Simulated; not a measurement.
# PrAg2B2, PBE: a self-consistent calculation at fixed positions

Program: an electronic-structure code (development build), plane waves with its own PAW datasets. The cell is a known structure type with other elements put in, then strained and with its atoms displaced. It was generated, and needn't be a real material.

## Input

Lengths are in Å, energies in eV and positions fractional. Keys for the starting density, mixing and convergence are left out.

```yaml
crystal:
  lattice:
    - [-0.019106, 3.890185, -0.03626]
    - [3.872473, -0.019106, 0.024813]
    - [1.895396, 1.981261, -4.81953]
  atoms:
    - { symbol: Pr, position: [0.98709, 0.041619, 0.968658] }
    - { symbol: Ag, position: [0.685728, 0.228174, 0.49972] }
    - { symbol: Ag, position: [0.226878, 0.681978, 0.505179] }
    - { symbol: B, position: [0.363422, 0.373549, 0.243025] }
    - { symbol: B, position: [0.607756, 0.655971, 0.761799] }
kpoints:
  mp_grid: { grid: [5, 5, 4], shift: [0.5, 0.5, 0.0] }
magnetization:
  spin_polarized: false
scf:
  occupations: { method: fermi_dirac }
  lower_state_search: "off"
hamiltonian:
  pseudopotentials: { kind: paw }
  xc: pbe
basis:
  ecutwfc: 420
```

## Result

- Free energy: -22424.4952 eV per cell, -4484.8990 eV per atom (its zero depends on the PAW datasets)
- Energy extrapolated to zero smearing: -22424.3043 eV per cell
- Valence electrons: 57
- k-points at the start of the run: 51
- Spin: not polarised

Electrons near each atom are the smooth valence density's integral over a sphere (radii in Å: Pr 1.40, Ag 1.40, B 1.15). The spheres may overlap, only waves up to 11 Å⁻¹ are summed, and the values aren't ionic charges.

| Atom | Electrons |
|---|---|
| Pr 1 | 10.50 |
| Ag 2 | 18.62 |
| Ag 3 | 18.61 |
| B 4 | 2.68 |
| B 5 | 2.66 |

Long-wave Fourier components of the smooth valence density, as its integral over the cell times exp(-iG·r), in electrons:

| h k l | d, Å | Re | Im |
|---|---|---|---|
| 0 0 1 | 4.813 | -22.8 | 2.29 |
| 1 0 1 | 3.630 | 8.20 | 2.83 |
| 0 1 0 | 3.608 | 0.64 | -2.77 |
| 1 0 0 | 3.583 | 0.94 | -0.64 |
| 0 1 1 | 3.577 | 7.60 | 0.80 |
| 1 -1 0 | 2.757 | -15.9 | 2.23 |
| 1 1 1 | 2.731 | -13.0 | -12.1 |
| 1 0 2 | 2.498 | 1.38 | 1.09 |
| 0 1 -1 | 2.486 | 8.30 | -0.88 |
| 0 1 2 | 2.455 | 2.54 | -0.19 |
| 1 0 -1 | 2.453 | 7.31 | 0.34 |
| 1 -1 1 | 2.416 | 23.1 | 1.46 |
| 0 0 2 | 2.406 | 22.4 | 0.88 |
| 1 1 2 | 2.380 | 21.7 | 11.1 |

This state isn't known to be the ground state.
